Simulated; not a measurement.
# WSr2N6Mn, PBE +U: a self-consistent calculation at fixed positions

Program: an electronic-structure code (development build), plane waves with its own PAW datasets. The cell is a known structure type with other elements put in, at an estimated volume. It was generated, and needn't be a real material.

## Input

Lengths are in Å, energies in eV and positions fractional. Keys for the starting density, mixing and convergence are left out.

```yaml
crystal:
  lattice:
    - [0.0, 4.0205349, 4.0205349]
    - [4.0205349, 0.0, 4.0205349]
    - [4.0205349, 4.0205349, 0.0]
  atoms:
    - { symbol: W, position: [0.0, 0.0, 0.0] }
    - { symbol: Sr, position: [0.25, 0.25, 0.25] }
    - { symbol: Sr, position: [0.75, 0.75, 0.75] }
    - { symbol: "N", position: [0.75, 0.25, 0.25] }
    - { symbol: "N", position: [0.25, 0.75, 0.25] }
    - { symbol: "N", position: [0.25, 0.75, 0.75] }
    - { symbol: "N", position: [0.75, 0.25, 0.75] }
    - { symbol: "N", position: [0.25, 0.25, 0.75] }
    - { symbol: "N", position: [0.75, 0.75, 0.25] }
    - { symbol: Mn, position: [0.5, 0.5, 0.5] }
kpoints:
  mp_grid: { grid: [4, 4, 4], shift: [0.0, 0.0, 0.0] }
magnetization:
  spin_polarized: false
scf:
  occupations: { method: cold, width: 0.1091 }
hamiltonian:
  pseudopotentials: { kind: paw }
  xc: pbe
  hubbard:
    projectors: atomic
    sites: [{ species: Mn, l: d, u_eff: 3.4 }, { species: W, l: d, u_eff: 3.2 }]
basis:
  ecutwfc: 420
```

## Result

- Free energy: -23670.1782 eV per cell, -2367.0178 eV per atom (its zero depends on the PAW datasets)
- Energy extrapolated to zero smearing: -23670.1780 eV per cell
- Valence electrons: 79
- k-points at the start of the run: 8
- Spin: not polarised

Electrons near each atom are the smooth valence density's integral over a sphere (radii in Å: W 1.40, Sr 1.40, N 1.02, Mn 1.40). The spheres may overlap, only waves up to 11 Å⁻¹ are summed, and the values aren't ionic charges.

| Atom | Electrons |
|---|---|
| W 1 | 13.20 |
| Sr 2 | 8.07 |
| Sr 3 | 8.07 |
| N 4 | 4.74 |
| N 5 | 4.74 |
| N 6 | 4.74 |
| N 7 | 4.74 |
| N 8 | 4.74 |
| N 9 | 4.74 |
| Mn 10 | 15.29 |

Eigenvalues of the Hubbard occupation matrices (for one spin):

- W 1 5d: 0.62 0.62 0.62 0.71 0.71
- Mn 10 3d: 0.60 0.60 0.67 0.67 0.67

Long-wave Fourier components of the smooth valence density, as its integral over the cell times exp(-iG·r), in electrons:

| h k l | d, Å | Re | Im |
|---|---|---|---|
| 0 0 1 | 4.643 | -2.24 | 0.00 |
| 0 1 0 | 4.643 | -2.24 | 0.00 |
| 1 0 0 | 4.643 | -2.24 | 0.00 |
| 1 1 1 | 4.643 | -2.24 | 0.00 |
| 0 1 1 | 4.021 | 17.0 | 0.00 |
| 1 0 1 | 4.021 | 17.0 | 0.00 |
| 1 1 0 | 4.021 | 17.0 | 0.00 |
| 0 1 -1 | 2.843 | 18.9 | 0.00 |
| 1 0 -1 | 2.843 | 18.9 | 0.00 |
| 1 1 2 | 2.843 | 18.9 | 0.00 |
| 1 2 1 | 2.843 | 18.9 | 0.00 |
| 1 -1 0 | 2.843 | 18.9 | 0.00 |
| 2 1 1 | 2.843 | 18.9 | 0.00 |
| 0 1 2 | 2.425 | -3.40 | 0.00 |

This state isn't known to be the ground state.
